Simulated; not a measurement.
# I2O2Cl2, PBE: a self-consistent calculation at fixed positions

Program: an electronic-structure code (development build), plane waves with its own PAW datasets. The cell is strained, with displaced atoms. It was generated, and needn't be a real material.

## Input

Lengths are in Å, energies in eV and positions fractional. Keys for the starting density, mixing and convergence are left out.

```yaml
crystal:
  lattice:
    - [4.25433, -0.022705, -0.005454]
    - [-0.019678, 3.574204, -0.027649]
    - [-0.010842, -0.063414, 8.417237]
  atoms:
    - { symbol: I, position: [0.001801, 0.484517, 0.108825] }
    - { symbol: I, position: [0.542633, 0.990507, 0.864157] }
    - { symbol: O, position: [0.025892, 0.078081, 0.956031] }
    - { symbol: O, position: [0.492118, 0.39825, 0.046116] }
    - { symbol: Cl, position: [0.959856, 0.98718, 0.355098] }
    - { symbol: Cl, position: [0.449813, 0.484131, 0.660485] }
kpoints:
  mp_grid: { grid: [4, 5, 2], shift: [0.0, 0.0, 0.0] }
magnetization:
  spin_polarized: false
scf:
  occupations: { method: fermi_dirac }
  lower_state_search: "off"
hamiltonian:
  pseudopotentials: { kind: paw }
  xc: pbe
basis:
  ecutwfc: 420
```

## Result

- Free energy: -18311.0578 eV per cell, -3051.8430 eV per atom (its zero depends on the PAW datasets)
- Energy extrapolated to zero smearing: -18311.0013 eV per cell
- Valence electrons: 60
- k-points at the start of the run: 22
- Spin: not polarised

Electrons near each atom are the smooth valence density's integral over a sphere (radii in Å: I 1.40, O 0.95, Cl 1.28). The spheres may overlap, only waves up to 11 Å⁻¹ are summed, and the values aren't ionic charges.

| Atom | Electrons |
|---|---|
| I 1 | 15.20 |
| I 2 | 15.12 |
| O 3 | 5.71 |
| O 4 | 5.63 |
| Cl 5 | 6.15 |
| Cl 6 | 6.23 |

Long-wave Fourier components of the smooth valence density, as its integral over the cell times exp(-iG·r), in electrons:

| h k l | d, Å | Re | Im |
|---|---|---|---|
| 0 0 1 | 8.416 | 26.0 | 2.13 |
| 1 0 0 | 4.254 | 0.49 | 1.82 |
| 0 0 2 | 4.208 | 6.16 | 0.51 |
| 1 0 -1 | 3.801 | 1.37 | 21.4 |
| 1 0 1 | 3.793 | 0.96 | -19.4 |
| 0 1 0 | 3.574 | 0.51 | -5.59 |
| 0 1 -1 | 3.308 | -0.41 | -15.6 |
| 0 1 1 | 3.272 | -1.94 | 5.48 |
| 1 0 -2 | 2.996 | 8.13 | 7.46 |
| 1 0 2 | 2.988 | -0.32 | -9.32 |
| 0 0 3 | 2.805 | -0.54 | -4.16 |
| 1 -1 0 | 2.751 | -4.64 | 4.19 |
| 0 1 -2 | 2.745 | 0.04 | -31.3 |
| 1 1 0 | 2.722 | -6.08 | 3.36 |

This state isn't known to be the ground state.
